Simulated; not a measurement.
# Re2Ti2, PBE +U with spin-orbit coupling: a self-consistent calculation at fixed positions

Program: an electronic-structure code (development build), plane waves with its own PAW datasets. The cell is strained, with displaced atoms. It was generated, and needn't be a real material.

## Input

Lengths are in Å, energies in eV and positions fractional. Keys for the starting density, mixing and convergence are left out.

```yaml
crystal:
  lattice:
    - [5.988239, -0.124138, -0.031091]
    - [-0.062069, 3.221385, -0.092066]
    - [-0.015546, -0.092066, 3.163063]
  atoms:
    - { symbol: Re, position: [0.979949, 0.026366, 0.998252] }
    - { symbol: Re, position: [0.514772, 0.029716, 0.000453] }
    - { symbol: Ti, position: [0.233661, 0.532774, 0.486926] }
    - { symbol: Ti, position: [0.767765, 0.489083, 0.503688] }
kpoints:
  mp_grid: { grid: [3, 6, 6], shift: [0.5, 0.0, 0.5] }
magnetization:
  noncollinear: true
  spin_orbit: true
scf:
  occupations: { method: fermi_dirac, width: 0.0986 }
hamiltonian:
  pseudopotentials: { kind: paw_fr }
  xc: pbe
  hubbard:
    projectors: all-electron-ortho-atomic
    sites: [{ species: Re, l: d, u: 3.94, j: 0.65 }]
    double_counting: amf
basis:
  ecutwfc: 420
```

## Result

- Free energy: -26790.6476 eV per cell, -6697.6619 eV per atom (its zero depends on the PAW datasets)
- Energy extrapolated to zero smearing: -26790.5936 eV per cell
- Valence electrons: 54
- k-points at the start of the run: 54
- Spin: spinor wavefunctions, with every site's spin moment under 0.01 μB

Electrons near each atom are the smooth valence density's integral over a sphere (radii in Å: Re 1.40, Ti 1.40). The spheres may overlap, only waves up to 11 Å⁻¹ are summed, and the values aren't ionic charges.

| Atom | Electrons |
|---|---|
| Re 1 | 13.91 |
| Re 2 | 13.67 |
| Ti 3 | 11.20 |
| Ti 4 | 11.58 |

Eigenvalues of the Hubbard occupation matrices (spin and orbital together):

- Re 1 5d: 0.46 0.46 0.49 0.49 0.59 0.59 0.76 0.76 0.76 0.76
- Re 2 5d: 0.46 0.46 0.49 0.49 0.52 0.52 0.77 0.77 0.79 0.79

Long-wave Fourier components of the smooth valence density, as its integral over the cell times exp(-iG·r), in electrons:

| h k l | d, Å | Re | Im |
|---|---|---|---|
| 1 0 0 | 5.984 | 2.19 | 2.80 |
| 0 1 0 | 3.215 | 2.12 | -2.08 |
| 0 0 1 | 3.159 | 2.15 | -0.38 |
| 2 0 0 | 2.992 | 1.73 | 0.68 |
| 1 -1 0 | 2.881 | -3.72 | 1.30 |
| 1 0 -1 | 2.807 | -0.75 | 1.57 |
| 1 1 0 | 2.786 | 0.75 | 1.73 |
| 1 0 1 | 2.780 | -2.20 | 1.68 |
| 0 1 -1 | 2.322 | 22.8 | -3.20 |
| 2 -1 0 | 2.236 | 20.9 | 2.85 |
| 0 1 1 | 2.191 | 21.1 | -2.23 |
| 2 0 -1 | 2.185 | 20.9 | -0.10 |
| 1 -1 1 | 2.180 | 2.90 | 1.44 |
| 2 0 1 | 2.160 | 20.2 | 0.58 |

This state isn't known to be the ground state.
